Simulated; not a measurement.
# InHo, PBE with spin-orbit coupling: a self-consistent calculation at fixed positions

Program: an electronic-structure code (development build), plane waves with its own PAW datasets. The cell is a known structure type with other elements put in, then strained and with its atoms displaced. It was generated, and needn't be a real material.

## Input

Lengths are in Å, energies in eV and positions fractional. Keys for the starting density, mixing and convergence are left out.

```yaml
crystal:
  lattice:
    - [4.105043, 0.049132, 0.046691]
    - [0.049132, 3.937871, -0.06978]
    - [0.046691, -0.06978, 4.070252]
  atoms:
    - { symbol: In, position: [0.041473, 0.923908, 0.800328] }
    - { symbol: Ho, position: [0.484065, 0.52905, 0.494835], spin: 4, spin_axis: [0.99986, 0.01197, 0.01137] }
kpoints:
  mp_grid: { grid: [5, 5, 5], shift: [0.5, 0.5, 0.5] }
magnetization:
  noncollinear: true
  spin_orbit: true
scf:
  occupations: { method: gaussian, width: 0.012 }
hamiltonian:
  pseudopotentials: { kind: paw_fr }
  xc: pbe
basis:
  ecutwfc: 420
```

## Result

- Free energy: -16931.9343 eV per cell, -8465.9671 eV per atom (its zero depends on the PAW datasets)
- Energy extrapolated to zero smearing: -16931.9338 eV per cell
- Valence electrons: 34
- k-points at the start of the run: 125
- Spin: spinor wavefunctions
- Total spin moment of the cell: about (2.7, 0.3, -1.8) μB

Electrons near each atom are the smooth valence density's integral over a sphere (radii in Å: In 1.40, Ho 1.40). The spheres may overlap, only waves up to 11 Å⁻¹ are summed, and the values aren't ionic charges. The spin moments are the program's own, under a smooth weight round each atom that overlaps its neighbours', so an atom can show some of a neighbour's spin and they needn't add up to the total.

| Atom | Electrons | Spin moment (x, y, z), μB |
|---|---|---|
| In 1 | 11.54 | 0.00, 0.00, 0.00 |
| Ho 2 | 18.87 | 2.56, 0.24, -1.78 |

Long-wave Fourier components of the smooth valence density, as its integral over the cell times exp(-iG·r), in electrons:

| h k l | d, Å | Re | Im |
|---|---|---|---|
| 1 0 0 | 4.103 | -6.78 | -4.09 |
| 0 0 1 | 4.067 | -13.1 | 8.54 |
| 0 1 0 | 3.935 | -7.24 | 7.17 |
| 1 0 1 | 2.923 | 17.1 | 7.89 |
| 0 1 -1 | 2.879 | 18.0 | -7.88 |
| 1 1 0 | 2.876 | 20.1 | 0.48 |
| 1 0 -1 | 2.855 | 13.4 | -6.26 |
| 1 -1 0 | 2.805 | 17.5 | -1.18 |
| 0 1 1 | 2.780 | 11.5 | 4.96 |
| 1 1 -1 | 2.359 | -8.27 | -3.70 |
| 1 -1 1 | 2.355 | -5.65 | -0.65 |
| 1 1 1 | 2.338 | -10.7 | 6.26 |
| 1 -1 -1 | 2.266 | -12.8 | -7.66 |
| 2 0 0 | 2.052 | 13.8 | -0.50 |

This state isn't known to be the ground state. An open f shell has many self-consistent states, and a run often ends in a higher one.
